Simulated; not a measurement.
# Lu4, a composed functional: a self-consistent calculation at fixed positions

Program: an electronic-structure code (development build), plane waves with its own PAW datasets. The cell is disordered. It was generated, and needn't be a real material.

## Input

Lengths are in Å, energies in eV and positions fractional. Keys for the starting density, mixing and convergence are left out.

```yaml
crystal:
  lattice:
    - [6.130724, -0.228651, -0.367094]
    - [0.388033, 4.99982, -0.037375]
    - [0.522843, 0.077471, 4.391128]
  atoms:
    - { symbol: Lu, position: [0.024323, 0.125901, 0.339482] }
    - { symbol: Lu, position: [0.714564, 0.666804, 0.006326] }
    - { symbol: Lu, position: [0.219345, 0.699091, 0.831242] }
    - { symbol: Lu, position: [0.516689, 0.190276, 0.587604] }
kpoints:
  mp_grid: { grid: [3, 4, 4], shift: [0.0, 0.5, 0.0] }
magnetization:
  spin_polarized: false
scf:
  occupations: { method: fermi_dirac }
  lower_state_search: "off"
hamiltonian:
  pseudopotentials: { kind: paw }
  xc: { exchange: slater, correlation: none }
basis:
  ecutwfc: 420
```

## Result

- Free energy: -57176.4569 eV per cell, -14294.1142 eV per atom (its zero depends on the PAW datasets)
- Energy extrapolated to zero smearing: -57176.3415 eV per cell
- Valence electrons: 100
- k-points at the start of the run: 24
- Spin: not polarised

Electrons near each atom are the smooth valence density's integral over a sphere (radii in Å: Lu 1.40). The spheres may overlap, only waves up to 11 Å⁻¹ are summed, and the values aren't ionic charges.

| Atom | Electrons |
|---|---|
| Lu 1 | 22.77 |
| Lu 2 | 22.79 |
| Lu 3 | 22.87 |
| Lu 4 | 22.82 |

Long-wave Fourier components of the smooth valence density, as its integral over the cell times exp(-iG·r), in electrons:

| h k l | d, Å | Re | Im |
|---|---|---|---|
| 1 0 0 | 6.131 | -0.81 | -1.23 |
| 0 1 0 | 5.010 | 5.48 | 3.75 |
| 0 0 1 | 4.415 | 2.11 | 10.5 |
| 1 1 0 | 3.957 | 8.95 | -0.67 |
| 1 -1 0 | 3.807 | 5.87 | -8.86 |
| 1 0 1 | 3.684 | 17.2 | -13.2 |
| 1 0 -1 | 3.489 | -9.60 | 30.8 |
| 0 1 1 | 3.340 | -40.7 | 33.4 |
| 0 1 -1 | 3.285 | -7.73 | 56.6 |
| 2 0 0 | 3.065 | 1.82 | -22.6 |
| 1 1 1 | 3.023 | -34.8 | -11.5 |
| 1 -1 1 | 2.916 | 21.5 | -27.1 |
| 1 1 -1 | 2.876 | 20.8 | -16.3 |
| 1 -1 -1 | 2.851 | -6.73 | 33.6 |

This state isn't known to be the ground state.
